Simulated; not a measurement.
# Ni2Ag4O4, r2SCAN +U: a self-consistent calculation at fixed positions

Program: an electronic-structure code (development build), plane waves with its own PAW datasets. The cell matches entry 1509683 of the Crystallography Open Database, at 1.013 times its volume per atom.

## Input

Lengths are in Å, energies in eV and positions fractional. Keys for the starting density, mixing and convergence are left out.

```yaml
crystal:
  lattice:
    - [0.0, 1.69265559, 16.0890556]
    - [-1.46588156, -0.84632779, 16.0890556]
    - [1.46588156, -0.84632779, 16.0890556]
  atoms:
    - { symbol: Ni, position: [0.0, 0.0, 0.0], spin: 2.0 }
    - { symbol: Ni, position: [0.5, 0.5, 0.5], spin: 2.0 }
    - { symbol: Ag, position: [0.106975, 0.106975, 0.106975] }
    - { symbol: Ag, position: [0.606975, 0.606975, 0.606975] }
    - { symbol: Ag, position: [0.393025, 0.393025, 0.393025] }
    - { symbol: Ag, position: [0.893025, 0.893025, 0.893025] }
    - { symbol: O, position: [0.187945, 0.187945, 0.187945] }
    - { symbol: O, position: [0.687945, 0.687945, 0.687945] }
    - { symbol: O, position: [0.312055, 0.312055, 0.312055] }
    - { symbol: O, position: [0.812055, 0.812055, 0.812055] }
kpoints:
  mp_grid: { grid: [7, 7, 7], shift: [0.0, 0.0, 0.0] }
magnetization:
  spin_polarized: true
scf:
  occupations: { method: gaussian, width: 0.0209 }
hamiltonian:
  pseudopotentials: { kind: paw }
  xc: r2scan
  hubbard:
    projectors: all-electron-ortho-atomic
    sites: [{ species: Ni, l: d, u_eff: 1.16 }]
basis:
  ecutwfc: 500
```

## Result

- Free energy: -44375.4518 eV per cell, -4437.5452 eV per atom (its zero depends on the PAW datasets)
- Energy extrapolated to zero smearing: -44375.4509 eV per cell
- Valence electrons: 136
- k-points at the start of the run: 44
- Spin: collinear
- Total spin moment of the cell: about 2.5 μB

Electrons near each atom are the smooth valence density's integral over a sphere (radii in Å: Ni 1.38, Ag 1.40, O 0.95). The spheres may overlap, only waves up to 11 Å⁻¹ are summed, and the values aren't ionic charges. The spin moments are the program's own, from other spheres that don't overlap.

| Atom | Electrons | Spin moment, μB |
|---|---|---|
| Ni 1 | 18.18 | 1.20 |
| Ni 2 | 18.18 | 1.20 |
| Ag 3 | 18.02 | 0.01 |
| Ag 4 | 18.02 | 0.01 |
| Ag 5 | 18.02 | 0.01 |
| Ag 6 | 18.02 | 0.01 |
| O 7 | 5.66 | -0.06 |
| O 8 | 5.66 | -0.06 |
| O 9 | 5.66 | -0.06 |
| O 10 | 5.66 | -0.06 |

Long-wave Fourier components of the smooth valence density, as its integral over the cell times exp(-iG·r), in electrons:

| h k l | d, Å | Re | Im |
|---|---|---|---|
| 2 2 2 | 8.044 | 5.56 | 0.00 |
| 4 4 4 | 4.022 | 17.1 | 0.00 |
| 6 6 6 | 2.682 | 54.3 | 0.00 |
| 0 1 1 | 2.525 | 23.4 | 0.00 |
| 1 0 1 | 2.525 | 23.4 | 0.00 |
| 1 1 0 | 2.525 | 23.4 | 0.00 |
| 2 1 1 | 2.485 | -14.3 | 0.00 |
| 1 1 2 | 2.485 | -14.3 | 0.00 |
| 1 2 1 | 2.485 | -14.3 | 0.00 |
| 2 3 3 | 2.340 | 33.9 | 0.00 |
| 3 2 3 | 2.340 | 33.9 | 0.00 |
| 3 3 2 | 2.340 | 33.9 | 0.00 |
| 4 3 3 | 2.247 | 68.2 | 0.00 |
| 3 3 4 | 2.247 | 68.2 | 0.00 |

This state isn't known to be the ground state.
